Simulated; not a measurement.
# Ni2I4, PBEsol with spin-orbit coupling: a self-consistent calculation at fixed positions

Program: an electronic-structure code (development build), plane waves with its own PAW datasets. The cell is a known structure type with other elements put in, at an estimated volume. It was generated, and needn't be a real material.

## Input

Lengths are in Å, energies in eV and positions fractional. Keys for the starting density, mixing and convergence are left out.

```yaml
crystal:
  lattice:
    - [8.531532, 0.0, 0.0]
    - [-2.132883, 3.694264, 0.0]
    - [-2.132883, 1.231421, 7.193256]
  atoms:
    - { symbol: Ni, position: [0.0, 0.0, 0.0], spin: 2, spin_axis: [-0.28052, 0.16196, 0.94608] }
    - { symbol: Ni, position: [0.5, 0.0, 0.0], spin: 2, spin_axis: [-0.28052, 0.16196, 0.94608] }
    - { symbol: I, position: [0.125, 0.75, 0.75] }
    - { symbol: I, position: [0.625, 0.75, 0.75] }
    - { symbol: I, position: [0.375, 0.25, 0.25] }
    - { symbol: I, position: [0.875, 0.25, 0.25] }
kpoints:
  mp_grid: { grid: [3, 5, 3], shift: [0.5, 0.5, 0.5] }
magnetization:
  noncollinear: true
  spin_orbit: true
scf:
  occupations: { method: cold, width: 0.1392 }
hamiltonian:
  pseudopotentials: { kind: paw_fr }
  xc: pbesol
basis:
  ecutwfc: 420
```

## Result

- Free energy: -41349.8025 eV per cell, -6891.6337 eV per atom (its zero depends on the PAW datasets)
- Energy extrapolated to zero smearing: -41349.8025 eV per cell
- Valence electrons: 104
- k-points at the start of the run: 23
- Spin: spinor wavefunctions
- Total spin moment of the cell: about (-1.4, -0.4, -3.6) μB

Electrons near each atom are the smooth valence density's integral over a sphere (radii in Å: Ni 1.38, I 1.40). The spheres may overlap, only waves up to 11 Å⁻¹ are summed, and the values aren't ionic charges. The spin moments are the program's own, under a smooth weight round each atom that overlaps its neighbours', so an atom can show some of a neighbour's spin and they needn't add up to the total.

| Atom | Electrons | Spin moment (x, y, z), μB |
|---|---|---|
| Ni 1 | 16.79 | -0.45, -0.14, -1.19 |
| Ni 2 | 16.79 | -0.45, -0.14, -1.19 |
| I 3 | 14.97 | -0.06, -0.02, -0.15 |
| I 4 | 14.97 | -0.06, -0.02, -0.15 |
| I 5 | 14.97 | -0.06, -0.02, -0.15 |
| I 6 | 14.97 | -0.06, -0.02, -0.15 |

Long-wave Fourier components of the smooth valence density, as its integral over the cell times exp(-iG·r), in electrons:

| h k l | d, Å | Re | Im |
|---|---|---|---|
| 0 0 1 | 7.193 | 33.9 | 0.00 |
| 0 1 0 | 3.641 | 29.1 | 0.00 |
| 2 0 0 | 3.641 | 29.1 | 0.00 |
| 2 -1 -1 | 3.641 | 29.1 | 0.00 |
| 0 0 2 | 3.597 | -17.3 | 0.00 |
| 0 1 1 | 3.495 | -16.7 | 0.00 |
| 2 0 -1 | 3.495 | -16.7 | 0.00 |
| 2 -1 0 | 3.495 | -16.7 | 0.00 |
| 0 1 -1 | 3.048 | 67.9 | 0.00 |
| 2 0 1 | 3.048 | 67.9 | 0.00 |
| 2 -1 -2 | 3.048 | 67.9 | 0.00 |
| 0 1 2 | 2.807 | 26.0 | 0.00 |
| 2 0 -2 | 2.807 | 26.0 | 0.00 |
| 2 -1 1 | 2.807 | 26.0 | 0.00 |

This state isn't known to be the ground state.
